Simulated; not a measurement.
# Pd4Li8O8, LDA: a self-consistent calculation at fixed positions

Program: an electronic-structure code (development build), plane waves with its own PAW datasets. The cell is a slab in vacuum. It was generated, and needn't be a real material.

## Input

Lengths are in Å, energies in eV and positions fractional. Keys for the starting density, mixing and convergence are left out.

```yaml
crystal:
  lattice:
    - [4.82237, 0.0, 0.0]
    - [2.547073, 4.69837, 0.0]
    - [0.0, 0.0, 25.61994646]
  atoms:
    - { symbol: Pd, position: [0.096028, 0.987742, 0.34339217] }
    - { symbol: Pd, position: [0.491787, 0.008809, 0.43189694] }
    - { symbol: Pd, position: [0.936691, 0.033028, 0.52312428] }
    - { symbol: Pd, position: [0.281025, 0.048577, 0.60738553] }
    - { symbol: Li, position: [0.378814, 0.447273, 0.33991446] }
    - { symbol: Li, position: [0.793859, 0.447368, 0.42883947] }
    - { symbol: Li, position: [0.094739, 0.505511, 0.51878719] }
    - { symbol: Li, position: [0.539378, 0.50536, 0.61526353] }
    - { symbol: Li, position: [0.868308, 0.511149, 0.34254265] }
    - { symbol: Li, position: [0.250661, 0.540485, 0.43522855] }
    - { symbol: Li, position: [0.605723, 0.577844, 0.5207136] }
    - { symbol: Li, position: [0.028035, 0.583662, 0.61660306] }
    - { symbol: O, position: [0.45609, 0.720708, 0.39020954] }
    - { symbol: O, position: [0.830212, 0.759032, 0.47765794] }
    - { symbol: O, position: [0.219501, 0.762985, 0.5621761] }
    - { symbol: O, position: [0.666364, 0.748603, 0.66008554] }
    - { symbol: O, position: [0.139385, 0.278993, 0.38370474] }
    - { symbol: O, position: [0.55885, 0.282051, 0.47633974] }
    - { symbol: O, position: [0.96001, 0.313126, 0.56925628] }
    - { symbol: O, position: [0.294733, 0.337262, 0.65819361] }
kpoints:
  mp_grid: { grid: [4, 4, 1], shift: [0.5, 0.5, 0.0] }
magnetization:
  spin_polarized: false
scf:
  occupations: { method: fermi_dirac }
hamiltonian:
  pseudopotentials: { kind: paw }
  xc: lda
basis:
  ecutwfc: 420
```

## Result

- Free energy: -33429.0152 eV per cell, -1671.4508 eV per atom (its zero depends on the PAW datasets)
- Energy extrapolated to zero smearing: -33428.7988 eV per cell
- Valence electrons: 144
- k-points at the start of the run: 8
- Spin: not polarised

Electrons near each atom are the smooth valence density's integral over a sphere (radii in Å: Pd 1.40, Li 1.40, O 0.95). The spheres may overlap, only waves up to 11 Å⁻¹ are summed, and the values aren't ionic charges.

| Atom | Electrons |
|---|---|
| Pd 1 | 17.45 |
| Pd 2 | 17.82 |
| Pd 3 | 18.12 |
| Pd 4 | 17.74 |
| Li 5 | 2.86 |
| Li 6 | 3.83 |
| Li 7 | 4.14 |
| Li 8 | 3.27 |
| Li 9 | 3.79 |
| Li 10 | 3.76 |
| Li 11 | 3.53 |
| Li 12 | 4.27 |
| O 13 | 5.69 |
| O 14 | 5.70 |
| O 15 | 5.82 |
| O 16 | 5.33 |
| O 17 | 5.73 |
| O 18 | 5.68 |
| O 19 | 5.79 |
| O 20 | 5.41 |

Long-wave Fourier components of the smooth valence density, as its integral over the cell times exp(-iG·r), in electrons:

| h k l | d, Å | Re | Im |
|---|---|---|---|
| 0 0 1 | 25.620 | -115 | -5.82 |
| 0 0 2 | 12.810 | 49.0 | 5.41 |
| 0 0 3 | 8.540 | 9.22 | 0.85 |
| 0 0 4 | 6.405 | -28.8 | -6.58 |
| 0 0 5 | 5.124 | 13.8 | 6.15 |
| 0 1 0 | 4.698 | 33.4 | -4.20 |
| 0 1 1 | 4.621 | -26.1 | -3.34 |
| 0 1 -1 | 4.621 | -28.9 | 11.1 |
| 0 1 2 | 4.411 | 11.1 | 3.86 |
| 0 1 -2 | 4.411 | 16.2 | -9.19 |
| 1 1 0 | 4.340 | -2.51 | -20.1 |
| 1 1 1 | 4.279 | -0.28 | 3.10 |
| 1 1 -1 | 4.279 | 2.86 | 22.5 |
| 0 0 6 | 4.270 | 8.18 | -0.14 |

This state isn't known to be the ground state.
